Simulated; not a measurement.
# Bi4O4Br4, a composed functional: a self-consistent calculation at fixed positions

Program: an electronic-structure code (development build), plane waves with its own PAW datasets. The cell is disordered. It was generated, and needn't be a real material.

## Input

Lengths are in Å, energies in eV and positions fractional. Keys for the starting density, mixing and convergence are left out.

```yaml
crystal:
  lattice:
    - [6.45291, -1.118814, 0.226928]
    - [-0.425062, 6.893204, -1.132055]
    - [0.184376, 0.639152, 6.367947]
  atoms:
    - { symbol: Bi, position: [0.374707, 0.429241, 0.182753] }
    - { symbol: Bi, position: [0.433265, 0.742329, 0.601339] }
    - { symbol: Bi, position: [0.106623, 0.921377, 0.322193] }
    - { symbol: Bi, position: [0.811429, 0.673146, 0.929982] }
    - { symbol: O, position: [0.942694, 0.34499, 0.150431] }
    - { symbol: O, position: [0.067939, 0.126755, 0.963636] }
    - { symbol: O, position: [0.313601, 0.780846, 0.003994] }
    - { symbol: O, position: [0.151424, 0.505395, 0.861399] }
    - { symbol: Br, position: [0.618395, 0.164142, 0.902843] }
    - { symbol: Br, position: [0.788103, 0.537357, 0.44476] }
    - { symbol: Br, position: [0.975509, 0.2409, 0.606503] }
    - { symbol: Br, position: [0.593351, 0.120106, 0.3568] }
kpoints:
  mp_grid: { grid: [3, 3, 3], shift: [0.5, 0.0, 0.0] }
magnetization:
  spin_polarized: false
scf:
  occupations: { method: gaussian, width: 0.0308 }
  lower_state_search: "off"
hamiltonian:
  pseudopotentials: { kind: paw }
  xc: { exchange: b88, correlation: pbe }
basis:
  ecutwfc: 420
```

## Result

- Free energy: -63203.2555 eV per cell, -5266.9380 eV per atom (its zero depends on the PAW datasets)
- Energy extrapolated to zero smearing: -63203.2525 eV per cell
- Valence electrons: 112
- k-points at the start of the run: 14
- Spin: not polarised

Electrons near each atom are the smooth valence density's integral over a sphere (radii in Å: Bi 1.40, O 0.95, Br 1.40). The spheres may overlap, only waves up to 11 Å⁻¹ are summed, and the values aren't ionic charges.

| Atom | Electrons |
|---|---|
| Bi 1 | 12.51 |
| Bi 2 | 12.59 |
| Bi 3 | 12.54 |
| Bi 4 | 12.52 |
| O 5 | 5.26 |
| O 6 | 5.24 |
| O 7 | 5.31 |
| O 8 | 5.28 |
| Br 9 | 5.94 |
| Br 10 | 6.01 |
| Br 11 | 5.92 |
| Br 12 | 6.01 |

Long-wave Fourier components of the smooth valence density, as its integral over the cell times exp(-iG·r), in electrons:

| h k l | d, Å | Re | Im |
|---|---|---|---|
| 0 1 0 | 6.795 | -8.64 | 8.09 |
| 0 0 1 | 6.386 | 10.4 | -8.57 |
| 1 0 0 | 6.369 | 3.71 | -6.92 |
| 1 -1 0 | 5.298 | 0.08 | 3.41 |
| 0 1 -1 | 4.787 | 0.88 | -1.34 |
| 1 0 1 | 4.583 | -1.04 | -1.92 |
| 0 1 1 | 4.530 | -18.5 | -6.24 |
| 1 0 -1 | 4.440 | 15.2 | 1.70 |
| 1 -1 1 | 4.224 | -6.89 | -10.9 |
| 1 1 0 | 4.188 | 8.74 | -10.4 |
| 1 -1 -1 | 3.945 | 17.9 | 6.71 |
| 1 1 -1 | 3.524 | -16.2 | 20.2 |
| 1 1 1 | 3.481 | -1.33 | -1.86 |
| 0 2 0 | 3.397 | -6.71 | -1.41 |

This state isn't known to be the ground state.
